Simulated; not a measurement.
# Au4Hf2In2CaTe, a composed functional: a self-consistent calculation at fixed positions

Program: an electronic-structure code (development build), plane waves with its own PAW datasets. The cell is a stack of two films. It was generated, and needn't be a real material.

## Input

Lengths are in Å, energies in eV and positions fractional. Keys for the starting density, mixing and convergence are left out.

```yaml
crystal:
  lattice:
    - [4.535552, -0.064893, 0.006669]
    - [2.211577, 3.936245, 0.012946]
    - [0.017079, 0.028423, 11.72192]
  atoms:
    - { symbol: Au, position: [0.800171, 0.942654, 0.207906] }
    - { symbol: Au, position: [0.123001, 0.285601, 0.53971] }
    - { symbol: Au, position: [0.124114, 0.296707, 0.036153] }
    - { symbol: Au, position: [0.460249, 0.612535, 0.372256] }
    - { symbol: Hf, position: [0.462356, 0.613909, 0.123587] }
    - { symbol: Hf, position: [0.792217, 0.95316, 0.455764] }
    - { symbol: In, position: [0.122514, 0.286273, 0.290856] }
    - { symbol: In, position: [0.464874, 0.596837, 0.61816] }
    - { symbol: Ca, position: [0.181616, 0.061064, 0.765272] }
    - { symbol: Te, position: [0.853263, 0.712139, 0.916496] }
kpoints:
  mp_grid: { grid: [5, 5, 2], shift: [0.5, 0.5, 0.0] }
magnetization:
  spin_polarized: false
scf:
  occupations: { method: fermi_dirac }
  lower_state_search: "off"
hamiltonian:
  pseudopotentials: { kind: paw }
  xc: { exchange: r2scan, correlation: pbe }
basis:
  ecutwfc: 500
```

## Result

- Free energy: -104149.0462 eV per cell, -10414.9046 eV per atom (its zero depends on the PAW datasets)
- Energy extrapolated to zero smearing: -104148.9928 eV per cell
- Valence electrons: 180
- k-points at the start of the run: 26
- Spin: not polarised

Electrons near each atom are the smooth valence density's integral over a sphere (radii in Å: Au 1.40, Hf 1.40, In 1.40, Ca 1.40, Te 1.40). The spheres may overlap, only waves up to 11 Å⁻¹ are summed, and the values aren't ionic charges.

| Atom | Electrons |
|---|---|
| Au 1 | 18.12 |
| Au 2 | 18.14 |
| Au 3 | 18.36 |
| Au 4 | 18.15 |
| Hf 5 | 23.92 |
| Hf 6 | 23.95 |
| In 7 | 11.68 |
| In 8 | 11.70 |
| Ca 9 | 8.57 |
| Te 10 | 14.59 |

Long-wave Fourier components of the smooth valence density, as its integral over the cell times exp(-iG·r), in electrons:

| h k l | d, Å | Re | Im |
|---|---|---|---|
| 0 0 1 | 11.722 | -12.3 | -41.5 |
| 0 0 2 | 5.861 | 24.5 | -10.1 |
| 1 0 0 | 3.986 | 4.05 | -0.72 |
| 0 1 0 | 3.967 | -6.80 | 10.8 |
| 0 0 3 | 3.907 | -16.2 | -9.31 |
| 1 1 0 | 3.889 | -4.39 | -6.42 |
| 1 0 1 | 3.774 | 12.0 | 6.06 |
| 1 0 -1 | 3.773 | -6.51 | -17.4 |
| 0 1 1 | 3.764 | -7.40 | 8.60 |
| 0 1 -1 | 3.752 | -21.8 | 4.39 |
| 1 1 1 | 3.697 | 0.93 | -22.0 |
| 1 1 -1 | 3.686 | -19.5 | 2.73 |
| 1 0 2 | 3.296 | -5.92 | 17.6 |
| 1 0 -2 | 3.296 | 29.3 | -11.3 |

This state isn't known to be the ground state.
